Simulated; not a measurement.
# Sr2Si4, PBE: a self-consistent calculation at fixed positions

Program: an electronic-structure code (development build), plane waves with its own PAW datasets. The cell matches entry 1533940 of the Crystallography Open Database, at 0.987 times its volume per atom.

## Input

Lengths are in Å, energies in eV and positions fractional. Keys for the starting density, mixing and convergence are left out.

```yaml
crystal:
  lattice:
    - [-2.20497253, 2.20497253, 6.89122369]
    - [2.20497253, -2.20497253, 6.89122369]
    - [2.20497253, 2.20497253, -6.89122369]
  atoms:
    - { symbol: Sr, position: [0.875, 0.125, 0.75] }
    - { symbol: Sr, position: [0.125, 0.875, 0.25] }
    - { symbol: Si, position: [0.54103, 0.29103, 0.25] }
    - { symbol: Si, position: [0.29103, 0.54103, 0.75] }
    - { symbol: Si, position: [0.45897, 0.70897, 0.75] }
    - { symbol: Si, position: [0.70897, 0.45897, 0.25] }
kpoints:
  mp_grid: { grid: [4, 4, 6], shift: [0.0, 0.0, 0.5] }
magnetization:
  spin_polarized: false
scf:
  occupations: { method: fermi_dirac, width: 0.0185 }
  lower_state_search: "off"
hamiltonian:
  pseudopotentials: { kind: paw }
  xc: pbe
basis:
  ecutwfc: 420
```

## Result

- Free energy: -9633.8679 eV per cell, -1605.6447 eV per atom (its zero depends on the PAW datasets)
- Energy extrapolated to zero smearing: -9633.8669 eV per cell
- Valence electrons: 36
- k-points at the start of the run: 30
- Spin: not polarised

Electrons near each atom are the smooth valence density's integral over a sphere (radii in Å: Sr 1.40, Si 1.40). The spheres may overlap, only waves up to 11 Å⁻¹ are summed, and the values aren't ionic charges.

| Atom | Electrons |
|---|---|
| Sr 1 | 8.11 |
| Sr 2 | 8.11 |
| Si 3 | 3.42 |
| Si 4 | 3.42 |
| Si 5 | 3.42 |
| Si 6 | 3.42 |

Long-wave Fourier components of the smooth valence density, as its integral over the cell times exp(-iG·r), in electrons:

| h k l | d, Å | Re | Im |
|---|---|---|---|
| 0 1 0 | 4.200 | 3.92 | 0.00 |
| 0 1 -1 | 4.200 | -3.93 | 0.00 |
| 1 0 0 | 4.200 | 3.92 | 0.00 |
| 1 0 -1 | 4.200 | 3.93 | 0.00 |
| 2 2 -2 | 3.446 | -7.55 | 0.00 |
| 1 2 -2 | 3.181 | -6.95 | 0.00 |
| 1 2 -1 | 3.181 | -6.95 | 0.00 |
| 2 1 -2 | 3.181 | -6.95 | 0.00 |
| 2 1 -1 | 3.181 | 6.95 | 0.00 |
| 0 2 -1 | 2.841 | -10.4 | 0.00 |
| 1 1 0 | 2.841 | 10.4 | 0.00 |
| 1 1 -2 | 2.841 | -10.4 | 0.00 |
| 2 0 -1 | 2.841 | 10.4 | 0.00 |
| 2 3 -3 | 2.337 | 5.41 | 0.00 |

This state isn't known to be the ground state.
